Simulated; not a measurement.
# CHf, HSE06: a self-consistent calculation at fixed positions

Program: an electronic-structure code (development build), plane waves with its own PAW datasets. The cell is a known structure type with other elements put in, at an estimated volume. It was generated, and needn't be a real material.

## Input

Lengths are in Å, energies in eV and positions fractional. Keys for the starting density, mixing and convergence are left out.

```yaml
crystal:
  lattice:
    - [0.0, 2.505653, 2.505653]
    - [2.505653, 0.0, 2.505653]
    - [2.505653, 2.505653, 0.0]
  atoms:
    - { symbol: C, position: [0.0, 0.0, 0.0] }
    - { symbol: Hf, position: [0.5, 0.5, 0.5] }
kpoints:
  mp_grid: { grid: [4, 4, 4], shift: [0, 0, 0] }
magnetization:
  spin_polarized: false
scf:
  occupations: { method: fermi_dirac, width: 0.1326 }
hamiltonian:
  pseudopotentials: { kind: paw }
  xc: hse06
basis:
  ecutwfc: 420
```

## Result

The hybrid ran on the mesh above. Its free energy and density were then corrected to a 6×6×6 mesh, by adding the change that a PBE run showed between the two meshes.

- Free energy: -15973.7036 eV per cell, -7986.8518 eV per atom (its zero depends on the PAW datasets)
- Valence electrons: 30
- k-points at the start of the run: 8
- Spin: not polarised

Electrons near each atom are the smooth valence density's integral over a sphere (radii in Å: C 1.06, Hf 1.40). The spheres may overlap, only waves up to 11 Å⁻¹ are summed, and the values aren't ionic charges.

| Atom | Electrons |
|---|---|
| C 1 | 3.64 |
| Hf 2 | 23.71 |

Long-wave Fourier components of the smooth valence density, as its integral over the cell times exp(-iG·r), in electrons:

| h k l | d, Å | Re | Im |
|---|---|---|---|
| 0 0 1 | 2.893 | -14.5 | 0.00 |
| 0 1 0 | 2.893 | -14.5 | 0.00 |
| 1 0 0 | 2.893 | -14.5 | 0.00 |
| 1 1 1 | 2.893 | -14.5 | 0.00 |
| 0 1 1 | 2.506 | 17.0 | 0.00 |
| 1 0 1 | 2.506 | 17.0 | 0.00 |
| 1 1 0 | 2.506 | 17.0 | 0.00 |
| 0 1 -1 | 1.772 | 11.1 | 0.00 |
| 1 0 -1 | 1.772 | 11.1 | 0.00 |
| 1 1 2 | 1.772 | 11.1 | 0.00 |
| 1 2 1 | 1.772 | 11.1 | 0.00 |
| 1 -1 0 | 1.772 | 11.1 | 0.00 |
| 2 1 1 | 1.772 | 11.1 | 0.00 |
| 0 1 2 | 1.511 | -7.62 | 0.00 |

This state isn't known to be the ground state.
